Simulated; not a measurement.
# Zn8In8, a composed functional: a self-consistent calculation at fixed positions

Program: an electronic-structure code (development build), plane waves with its own PAW datasets. The cell is a known structure type with other elements put in, then strained and with its atoms displaced. It was generated, and needn't be a real material.

## Input

Lengths are in Å, energies in eV and positions fractional. Keys for the starting density, mixing and convergence are left out.

```yaml
crystal:
  lattice:
    - [5.974533, 0.053451, 0.000136]
    - [0.066543, 7.46207, -0.008589]
    - [0.000177, -0.009004, 7.840059]
  atoms:
    - { symbol: Zn, position: [0.411379, 0.084353, 0.894955] }
    - { symbol: Zn, position: [0.08012, 0.862984, 0.351027] }
    - { symbol: Zn, position: [0.999621, 0.433009, 0.133022] }
    - { symbol: Zn, position: [0.566423, 0.562305, 0.656343] }
    - { symbol: Zn, position: [0.557841, 0.877594, 0.159746] }
    - { symbol: Zn, position: [0.936115, 0.123697, 0.664615] }
    - { symbol: Zn, position: [0.088446, 0.586859, 0.851314] }
    - { symbol: Zn, position: [0.506203, 0.376806, 0.37143] }
    - { symbol: In, position: [0.101947, 0.063102, 0.127325] }
    - { symbol: In, position: [0.325371, 0.961773, 0.617878] }
    - { symbol: In, position: [0.688945, 0.443595, 0.890275] }
    - { symbol: In, position: [0.853222, 0.585356, 0.433359] }
    - { symbol: In, position: [0.863297, 0.89208, 0.886805] }
    - { symbol: In, position: [0.61668, 0.107716, 0.426432] }
    - { symbol: In, position: [0.345587, 0.543937, 0.090289] }
    - { symbol: In, position: [0.112206, 0.42557, 0.569078] }
kpoints:
  mp_grid: { grid: [3, 3, 3], shift: [0.5, 0.5, 0.5] }
magnetization:
  spin_polarized: false
scf:
  occupations: { method: fermi_dirac, width: 0.0153 }
  lower_state_search: "off"
hamiltonian:
  pseudopotentials: { kind: paw }
  xc: { exchange: r2scan, correlation: pbe }
basis:
  ecutwfc: 500
```

## Result

- Free energy: -71480.5803 eV per cell, -4467.5363 eV per atom (its zero depends on the PAW datasets)
- Energy extrapolated to zero smearing: -71480.5757 eV per cell
- Valence electrons: 200
- k-points at the start of the run: 14
- Spin: not polarised

Electrons near each atom are the smooth valence density's integral over a sphere (radii in Å: Zn 1.40, In 1.40). The spheres may overlap, only waves up to 11 Å⁻¹ are summed, and the values aren't ionic charges.

| Atom | Electrons |
|---|---|
| Zn 1 | 11.22 |
| Zn 2 | 11.36 |
| Zn 3 | 11.46 |
| Zn 4 | 11.55 |
| Zn 5 | 11.08 |
| Zn 6 | 11.33 |
| Zn 7 | 11.48 |
| Zn 8 | 11.58 |
| In 9 | 11.61 |
| In 10 | 11.63 |
| In 11 | 11.76 |
| In 12 | 11.91 |
| In 13 | 11.54 |
| In 14 | 11.76 |
| In 15 | 11.71 |
| In 16 | 11.81 |

Long-wave Fourier components of the smooth valence density, as its integral over the cell times exp(-iG·r), in electrons:

| h k l | d, Å | Re | Im |
|---|---|---|---|
| 0 0 1 | 7.840 | -1.82 | 3.19 |
| 0 1 0 | 7.461 | -7.48 | -1.44 |
| 1 0 0 | 5.974 | 7.03 | -1.61 |
| 0 1 -1 | 5.411 | -1.25 | 9.43 |
| 0 1 1 | 5.399 | 2.94 | 5.16 |
| 1 0 1 | 4.752 | -1.88 | -3.45 |
| 1 0 -1 | 4.752 | 7.15 | -9.03 |
| 1 1 0 | 4.705 | -2.91 | -0.97 |
| 1 -1 0 | 4.623 | -3.87 | -12.7 |
| 1 1 -1 | 4.036 | -13.0 | -0.95 |
| 1 1 1 | 4.032 | 1.01 | 1.49 |
| 1 -1 1 | 3.985 | 3.45 | 13.4 |
| 1 -1 -1 | 3.980 | 1.68 | 10.7 |
| 0 0 2 | 3.920 | 8.26 | 0.28 |

This state isn't known to be the ground state.
